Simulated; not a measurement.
# F2O2KBr, r2SCAN: a self-consistent calculation at fixed positions

Program: an electronic-structure code (development build), plane waves with its own PAW datasets. The cell is a known structure type with other elements put in, at an estimated volume. It was generated, and needn't be a real material.

## Input

Lengths are in Å, energies in eV and positions fractional. Keys for the starting density, mixing and convergence are left out.

```yaml
crystal:
  lattice:
    - [1.339834, -4.093165, 0.0]
    - [0.0, 2.265867, -3.662651]
    - [5.582368, 4.093165, 0.0]
  atoms:
    - { symbol: F, position: [0.356, 0.644, 0.068] }
    - { symbol: F, position: [0.644, 0.356, 0.932] }
    - { symbol: O, position: [0.102, 0.898, 0.306] }
    - { symbol: O, position: [0.898, 0.102, 0.694] }
    - { symbol: K, position: [0.5, 0.5, 0.5] }
    - { symbol: Br, position: [0.0, 0.0, 0.0] }
kpoints:
  mp_grid: { grid: [5, 5, 3], shift: [0.0, 0.0, 0.5] }
magnetization:
  spin_polarized: false
scf:
  occupations: { method: fermi_dirac }
  lower_state_search: "off"
hamiltonian:
  pseudopotentials: { kind: paw }
  xc: r2scan
basis:
  ecutwfc: 500
```

## Result

- Free energy: -7083.2476 eV per cell, -1180.5413 eV per atom (its zero depends on the PAW datasets)
- Energy extrapolated to zero smearing: -7083.2365 eV per cell
- Valence electrons: 42
- k-points at the start of the run: 24
- Spin: not polarised

Electrons near each atom are the smooth valence density's integral over a sphere (radii in Å: F 0.96, O 0.95, K 1.40, Br 1.40). The spheres may overlap, only waves up to 11 Å⁻¹ are summed, and the values aren't ionic charges.

| Atom | Electrons |
|---|---|
| F 1 | 6.57 |
| F 2 | 6.57 |
| O 3 | 5.40 |
| O 4 | 5.40 |
| K 5 | 7.84 |
| Br 6 | 5.74 |

Long-wave Fourier components of the smooth valence density, as its integral over the cell times exp(-iG·r), in electrons:

| h k l | d, Å | Re | Im |
|---|---|---|---|
| 0 0 1 | 6.460 | 6.08 | 0.00 |
| 1 0 0 | 3.663 | -2.06 | 0.00 |
| 1 -1 -1 | 3.663 | -2.06 | 0.00 |
| 0 1 0 | 3.663 | -2.06 | 0.00 |
| 0 1 1 | 3.481 | 8.84 | 0.00 |
| 1 0 -1 | 3.481 | 8.84 | 0.00 |
| 1 -1 0 | 3.481 | 8.84 | 0.00 |
| 0 0 2 | 3.230 | 8.55 | 0.00 |
| 0 1 -1 | 2.955 | -9.50 | 0.00 |
| 1 0 1 | 2.955 | -9.50 | 0.00 |
| 1 -1 -2 | 2.955 | -9.50 | 0.00 |
| 0 1 2 | 2.688 | -8.73 | 0.00 |
| 1 -1 1 | 2.688 | -8.73 | 0.00 |
| 1 0 -2 | 2.688 | -8.73 | 0.00 |

This state isn't known to be the ground state.
